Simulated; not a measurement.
# Se4CrNb2S, PBE: a self-consistent calculation at fixed positions

Program: an electronic-structure code (development build), plane waves with its own PAW datasets. The cell is a crystal's, with a point defect. It was generated, and needn't be a real material.

## Input

Lengths are in Å, energies in eV and positions fractional. Keys for the starting density, mixing and convergence are left out.

```yaml
crystal:
  lattice:
    - [0.017404, 3.73887, 0.000459]
    - [4.373256, -1.84884, 5.952801]
    - [3.280313, 0.014479, -5.900652]
  atoms:
    - { symbol: Se, position: [0.709434, 0.257305, 0.96999] }
    - { symbol: Se, position: [0.388056, 0.738823, 0.01791] }
    - { symbol: Cr, position: [0.997053, 0.939216, 0.988346], spin: 3, spin_axis: [1.0, 0.0, 0.0] }
    - { symbol: Se, position: [0.005078, 0.818415, 0.558482] }
    - { symbol: Se, position: [0.095312, 0.222333, 0.475548] }
    - { symbol: Nb, position: [0.214873, 0.479915, 0.312094], spin: 1, spin_axis: [-0.5, 0.86602, 0.0] }
    - { symbol: Nb, position: [0.679214, 0.437938, 0.652708], spin: 1, spin_axis: [-0.49999, -0.86603, 0.0] }
    - { symbol: S, position: [0.50855, 0.000849, 0.4547] }
kpoints:
  mp_grid: { grid: [5, 3, 3], shift: [0.5, 0.5, 0.5] }
magnetization:
  noncollinear: true
  spin_orbit: false
scf:
  occupations: { method: fermi_dirac, width: 0.1189 }
hamiltonian:
  pseudopotentials: { kind: paw }
  xc: pbe
basis:
  ecutwfc: 420
```

## Result

- Free energy: -35259.8349 eV per cell, -4407.4794 eV per atom (its zero depends on the PAW datasets)
- Energy extrapolated to zero smearing: -35259.7051 eV per cell
- Valence electrons: 110
- k-points at the start of the run: 23
- Spin: spinor wavefunctions
- Total spin moment of the cell: about (3.8, 0.1, 0.0) μB

Electrons near each atom are the smooth valence density's integral over a sphere (radii in Å: Se 1.40, Cr 1.40, Nb 1.40, S 1.32). The spheres may overlap, only waves up to 11 Å⁻¹ are summed, and the values aren't ionic charges. The spin moments are the program's own, under a smooth weight round each atom that overlaps its neighbours', so an atom can show some of a neighbour's spin and they needn't add up to the total.

| Atom | Electrons | Spin moment (x, y, z), μB |
|---|---|---|
| Se 1 | 14.95 | -0.03, 0.00, 0.00 |
| Se 2 | 15.08 | -0.01, 0.00, 0.00 |
| Cr 3 | 13.05 | 3.17, 0.04, 0.00 |
| Se 4 | 15.03 | -0.01, 0.00, 0.00 |
| Se 5 | 15.51 | 0.00, 0.00, 0.00 |
| Nb 6 | 11.10 | 0.11, 0.00, 0.00 |
| Nb 7 | 11.32 | -0.02, 0.00, 0.00 |
| S 8 | 5.36 | 0.02, 0.00, 0.00 |

Long-wave Fourier components of the smooth valence density, as its integral over the cell times exp(-iG·r), in electrons:

| h k l | d, Å | Re | Im |
|---|---|---|---|
| 0 1 0 | 6.722 | 2.32 | -2.09 |
| 0 0 1 | 6.140 | -1.80 | 2.46 |
| 0 1 -1 | 5.923 | 7.81 | 6.45 |
| 0 1 1 | 3.812 | 5.04 | 10.6 |
| 0 2 -1 | 3.658 | 0.25 | 3.01 |
| 1 0 0 | 3.610 | 15.0 | -3.45 |
| 1 -1 0 | 3.595 | 0.34 | 0.11 |
| 0 1 -2 | 3.372 | 8.60 | 1.11 |
| 0 2 0 | 3.361 | -18.8 | 18.6 |
| 1 -1 1 | 3.275 | 2.21 | 6.98 |
| 1 0 -1 | 3.264 | -1.98 | 8.66 |
| 0 0 2 | 3.070 | 44.2 | -1.28 |
| 1 0 1 | 2.979 | -31.3 | 9.25 |
| 0 2 -2 | 2.962 | -40.7 | 3.14 |

This state isn't known to be the ground state.
